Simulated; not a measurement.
# Zr2Te2B2, r2SCAN with spin-orbit coupling: a self-consistent calculation at fixed positions

Program: an electronic-structure code (development build), plane waves with its own PAW datasets. The cell is a known structure type with other elements put in, at an estimated volume. It was generated, and needn't be a real material.

## Input

Lengths are in Å, energies in eV and positions fractional. Keys for the starting density, mixing and convergence are left out.

```yaml
crystal:
  lattice:
    - [3.524189, 0.0, 0.0]
    - [0.0, 3.524189, 0.0]
    - [0.0, 0.0, 9.062581]
  atoms:
    - { symbol: Zr, position: [0.25, 0.25, 0.7238] }
    - { symbol: Zr, position: [0.75, 0.75, 0.2762] }
    - { symbol: Te, position: [0.25, 0.25, 0.1399] }
    - { symbol: Te, position: [0.75, 0.75, 0.8601] }
    - { symbol: B, position: [0.75, 0.25, 0.5] }
    - { symbol: B, position: [0.25, 0.75, 0.5] }
kpoints:
  mp_grid: { grid: [5, 5, 2], shift: [0.5, 0.5, 0.0] }
magnetization:
  noncollinear: true
  spin_orbit: true
scf:
  occupations: { method: fermi_dirac }
hamiltonian:
  pseudopotentials: { kind: paw_fr }
  xc: r2scan
basis:
  ecutwfc: 500
```

## Result

- Free energy: -22660.0175 eV per cell, -3776.6696 eV per atom (its zero depends on the PAW datasets)
- Energy extrapolated to zero smearing: -22659.9766 eV per cell
- Valence electrons: 62
- k-points at the start of the run: 12
- Spin: spinor wavefunctions, with every site's spin moment under 0.01 μB

Electrons near each atom are the smooth valence density's integral over a sphere (radii in Å: Zr 1.40, Te 1.40, B 1.15). The spheres may overlap, only waves up to 11 Å⁻¹ are summed, and the values aren't ionic charges.

| Atom | Electrons |
|---|---|
| Zr 1 | 10.12 |
| Zr 2 | 10.12 |
| Te 3 | 14.44 |
| Te 4 | 14.44 |
| B 5 | 2.32 |
| B 6 | 2.32 |

Long-wave Fourier components of the smooth valence density, as its integral over the cell times exp(-iG·r), in electrons:

| h k l | d, Å | Re | Im |
|---|---|---|---|
| 0 0 1 | 9.063 | 9.89 | 0.00 |
| 0 0 2 | 4.531 | -16.5 | 0.00 |
| 0 1 1 | 3.285 | -2.88 | 0.00 |
| 0 1 -1 | 3.285 | 2.88 | 0.00 |
| 1 0 1 | 3.285 | -2.88 | 0.00 |
| 1 0 -1 | 3.285 | 2.88 | 0.00 |
| 0 0 3 | 3.021 | -13.4 | 0.00 |
| 0 1 2 | 2.782 | -20.8 | 0.00 |
| 0 1 -2 | 2.782 | 20.8 | 0.00 |
| 1 0 2 | 2.782 | -20.8 | 0.00 |
| 1 0 -2 | 2.782 | 20.8 | 0.00 |
| 1 1 0 | 2.492 | -23.0 | 0.00 |
| 1 -1 0 | 2.492 | 23.0 | 0.00 |
| 1 1 1 | 2.403 | -9.76 | 0.00 |

This state isn't known to be the ground state.
